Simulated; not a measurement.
# SnCoS4Cu2, PBE +U: a self-consistent calculation at fixed positions

Program: an electronic-structure code (development build), plane waves with its own PAW datasets. The cell matches entry 1533607 of the Crystallography Open Database, at 1.040 times its volume per atom.

## Input

Lengths are in Å, energies in eV and positions fractional. Keys for the starting density, mixing and convergence are left out.

```yaml
crystal:
  lattice:
    - [0.0, 5.467176, 0.0]
    - [5.467176, 0.0, 0.0]
    - [2.733588, 2.733588, -5.466062]
  atoms:
    - { symbol: Sn, position: [0.5, 0.5, 0.0] }
    - { symbol: Co, position: [0.0, 0.0, 0.0], spin: 3, spin_axis: [1.0, 0.0, 0.0] }
    - { symbol: S, position: [0.3753, 0.3753, 0.7336] }
    - { symbol: S, position: [0.6247, 0.1089, 0.2664] }
    - { symbol: S, position: [0.8911, 0.8911, 0.7336] }
    - { symbol: S, position: [0.1089, 0.6247, 0.2664] }
    - { symbol: Cu, position: [0.75, 0.25, 0.5], spin: 1, spin_axis: [-0.5, 0.86602, 0.0] }
    - { symbol: Cu, position: [0.25, 0.75, 0.5], spin: 1, spin_axis: [-0.49999, -0.86603, 0.0] }
kpoints:
  mp_grid: { grid: [4, 4, 4], shift: [0.0, 0.0, 0.5] }
magnetization:
  noncollinear: true
  spin_orbit: false
scf:
  occupations: { method: fermi_dirac, width: 0.0213 }
hamiltonian:
  pseudopotentials: { kind: paw }
  xc: pbe
  hubbard:
    projectors: all-electron-ortho-atomic
    sites: [{ species: Co, l: d, u_eff: 5.69 }]
basis:
  ecutwfc: 420
```

## Result

- Free energy: -28009.8259 eV per cell, -3501.2282 eV per atom (its zero depends on the PAW datasets)
- Energy extrapolated to zero smearing: -28009.8259 eV per cell
- Valence electrons: 93
- k-points at the start of the run: 64
- Spin: spinor wavefunctions
- Total spin moment of the cell: about (3.0, 0.0, 0.0) μB

Electrons near each atom are the smooth valence density's integral over a sphere (radii in Å: Sn 1.40, Co 1.39, S 1.32, Cu 1.40). The spheres may overlap, only waves up to 11 Å⁻¹ are summed, and the values aren't ionic charges. The spin moments are the program's own, under a smooth weight round each atom that overlaps its neighbours', so an atom can show some of a neighbour's spin and they needn't add up to the total.

| Atom | Electrons | Spin moment (x, y, z), μB |
|---|---|---|
| Sn 1 | 12.30 | 0.01, 0.00, 0.00 |
| Co 2 | 16.27 | 2.49, 0.00, 0.00 |
| S 3 | 5.44 | 0.05, 0.00, 0.00 |
| S 4 | 5.44 | 0.05, 0.00, 0.00 |
| S 5 | 5.44 | 0.05, 0.00, 0.00 |
| S 6 | 5.44 | 0.05, 0.00, 0.00 |
| Cu 7 | 18.76 | 0.04, 0.00, 0.00 |
| Cu 8 | 18.76 | 0.04, 0.00, 0.00 |

Eigenvalues of the Hubbard occupation matrices (spin and orbital together):

- Co 2 3d: 0.12 0.12 0.12 0.99 0.99 0.99 0.99 0.99 1.00 1.00

Long-wave Fourier components of the smooth valence density, as its integral over the cell times exp(-iG·r), in electrons:

| h k l | d, Å | Re | Im |
|---|---|---|---|
| 0 0 1 | 5.466 | -10.0 | 0.00 |
| 0 1 0 | 4.890 | 4.48 | 0.00 |
| 0 1 1 | 4.890 | 4.48 | 0.00 |
| 1 0 0 | 4.890 | 4.48 | 0.00 |
| 1 0 1 | 4.890 | 4.48 | 0.00 |
| 1 1 1 | 3.866 | -8.60 | 0.00 |
| 1 -1 0 | 3.866 | -8.60 | 0.00 |
| 1 1 0 | 3.156 | 50.9 | 11.4 |
| 1 1 2 | 3.156 | 50.9 | -11.4 |
| 1 -1 1 | 3.156 | 50.9 | 11.4 |
| 1 -1 -1 | 3.156 | 50.9 | -11.4 |
| 0 1 2 | 3.032 | 3.98 | 0.00 |
| 0 1 -1 | 3.032 | 3.98 | 0.00 |
| 1 0 2 | 3.032 | 3.98 | 0.00 |

This state isn't known to be the ground state.
